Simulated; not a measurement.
# Y2Ge2BeAl, PBE: a self-consistent calculation at fixed positions

Program: an electronic-structure code (development build), plane waves with its own PAW datasets. The cell is a crystal's, with a point defect. It was generated, and needn't be a real material.

## Input

Lengths are in Å, energies in eV and positions fractional. Keys for the starting density, mixing and convergence are left out.

```yaml
crystal:
  lattice:
    - [4.104212, -0.034418, -0.023992]
    - [2.096462, -5.242311, 0.003319]
    - [0.034146, 0.016913, -5.753683]
  atoms:
    - { symbol: "Y", position: [0.327715, 0.368321, 0.746375] }
    - { symbol: "Y", position: [0.619305, 0.609686, 0.292854] }
    - { symbol: Ge, position: [0.58075, 0.766625, 0.721324] }
    - { symbol: Ge, position: [0.490822, 0.187618, 0.268078] }
    - { symbol: Be, position: [0.057375, 0.981066, 0.026044] }
    - { symbol: Al, position: [0.036054, 0.005311, 0.479496] }
kpoints:
  mp_grid: { grid: [5, 4, 3], shift: [0.0, 0.0, 0.5] }
magnetization:
  spin_polarized: false
scf:
  occupations: { method: fermi_dirac }
  lower_state_search: "off"
hamiltonian:
  pseudopotentials: { kind: paw }
  xc: pbe
basis:
  ecutwfc: 420
```

## Result

- Free energy: -16918.8364 eV per cell, -2819.8061 eV per atom (its zero depends on the PAW datasets)
- Energy extrapolated to zero smearing: -16918.7898 eV per cell
- Valence electrons: 55
- k-points at the start of the run: 31
- Spin: not polarised

Electrons near each atom are the smooth valence density's integral over a sphere (radii in Å: Y 1.40, Ge 1.40, Be 1.31, Al 1.40). The spheres may overlap, only waves up to 11 Å⁻¹ are summed, and the values aren't ionic charges.

| Atom | Electrons |
|---|---|
| Y 1 | 8.90 |
| Y 2 | 9.08 |
| Ge 3 | 13.08 |
| Ge 4 | 13.14 |
| Be 5 | 1.50 |
| Al 6 | 2.24 |

Long-wave Fourier components of the smooth valence density, as its integral over the cell times exp(-iG·r), in electrons:

| h k l | d, Å | Re | Im |
|---|---|---|---|
| 0 0 1 | 5.753 | -6.71 | -0.33 |
| 0 1 0 | 5.224 | -2.99 | 0.17 |
| 0 1 -1 | 3.879 | 12.4 | 1.18 |
| 0 1 1 | 3.856 | -11.1 | -4.58 |
| 1 1 0 | 3.842 | -10.4 | 0.03 |
| 1 0 0 | 3.798 | -26.7 | 2.77 |
| 1 1 1 | 3.208 | 7.79 | -2.28 |
| 1 0 1 | 3.189 | 6.96 | 0.70 |
| 1 1 -1 | 3.182 | -5.12 | 5.97 |
| 1 0 -1 | 3.151 | 0.78 | -4.25 |
| 0 0 2 | 2.877 | -26.5 | 1.05 |
| 1 2 0 | 2.678 | 20.0 | 2.75 |
| 1 -1 0 | 2.634 | 9.75 | 0.41 |
| 0 2 0 | 2.612 | -14.1 | -4.25 |

This state isn't known to be the ground state.
